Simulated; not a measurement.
# Ta4As4Te4, a composed functional: a self-consistent calculation at fixed positions

Program: an electronic-structure code (development build), plane waves with its own PAW datasets. The cell is a known structure type with other elements put in, then strained and with its atoms displaced. It was generated, and needn't be a real material.

## Input

Lengths are in Å, energies in eV and positions fractional. Keys for the starting density, mixing and convergence are left out.

```yaml
crystal:
  lattice:
    - [7.308059, 0.023183, -0.019438]
    - [0.012359, 3.883884, -0.001321]
    - [-0.025497, -0.003251, 9.571226]
  atoms:
    - { symbol: Ta, position: [0.250599, 0.229475, 0.346337] }
    - { symbol: Ta, position: [0.26201, 0.76103, 0.843671] }
    - { symbol: Ta, position: [0.704345, 0.216038, 0.148302] }
    - { symbol: Ta, position: [0.771542, 0.755709, 0.644309] }
    - { symbol: As, position: [0.126278, 0.278957, 0.030464] }
    - { symbol: As, position: [0.393298, 0.730909, 0.554694] }
    - { symbol: As, position: [0.569796, 0.284818, 0.460453] }
    - { symbol: As, position: [0.885551, 0.797732, 0.956873] }
    - { symbol: Te, position: [0.113636, 0.253315, 0.645299] }
    - { symbol: Te, position: [0.427269, 0.819134, 0.159888] }
    - { symbol: Te, position: [0.598682, 0.342709, 0.848907] }
    - { symbol: Te, position: [0.934533, 0.781995, 0.314866] }
kpoints:
  mp_grid: { grid: [3, 5, 2], shift: [0.0, 0.5, 0.0] }
magnetization:
  spin_polarized: false
scf:
  occupations: { method: fermi_dirac }
hamiltonian:
  pseudopotentials: { kind: paw }
  xc:
    exchange: { pbe: { weight: 1.0, kappa: 0.815, mu: 0.1933 } }
    correlation: { lda: 1.0 }
basis:
  ecutwfc: 420
```

## Result

- Free energy: -87499.3535 eV per cell, -7291.6128 eV per atom (its zero depends on the PAW datasets)
- Energy extrapolated to zero smearing: -87499.1547 eV per cell
- Valence electrons: 176
- k-points at the start of the run: 16
- Spin: not polarised

Electrons near each atom are the smooth valence density's integral over a sphere (radii in Å: Ta 1.40, As 1.40, Te 1.40). The spheres may overlap, only waves up to 11 Å⁻¹ are summed, and the values aren't ionic charges.

| Atom | Electrons |
|---|---|
| Ta 1 | 11.09 |
| Ta 2 | 11.00 |
| Ta 3 | 11.12 |
| Ta 4 | 10.89 |
| As 5 | 14.05 |
| As 6 | 14.26 |
| As 7 | 14.27 |
| As 8 | 14.05 |
| Te 9 | 14.22 |
| Te 10 | 14.37 |
| Te 11 | 14.21 |
| Te 12 | 14.19 |

Long-wave Fourier components of the smooth valence density, as its integral over the cell times exp(-iG·r), in electrons:

| h k l | d, Å | Re | Im |
|---|---|---|---|
| 0 0 1 | 9.571 | 1.77 | -0.06 |
| 1 0 0 | 7.308 | -6.38 | -5.65 |
| 1 0 -1 | 5.823 | 12.3 | 4.59 |
| 1 0 1 | 5.793 | 13.4 | 7.05 |
| 0 0 2 | 4.786 | 9.70 | -3.28 |
| 1 0 -2 | 4.013 | 1.08 | -4.40 |
| 1 0 2 | 3.994 | -6.34 | 0.84 |
| 0 1 0 | 3.884 | 1.82 | 0.65 |
| 2 0 0 | 3.654 | 0.07 | -3.27 |
| 0 1 -1 | 3.600 | 6.47 | 12.5 |
| 0 1 1 | 3.598 | 0.79 | -9.66 |
| 1 1 0 | 3.439 | 0.90 | 3.51 |
| 1 -1 0 | 3.421 | 11.5 | -4.80 |
| 2 0 -1 | 3.420 | -19.4 | 5.75 |

This state isn't known to be the ground state.
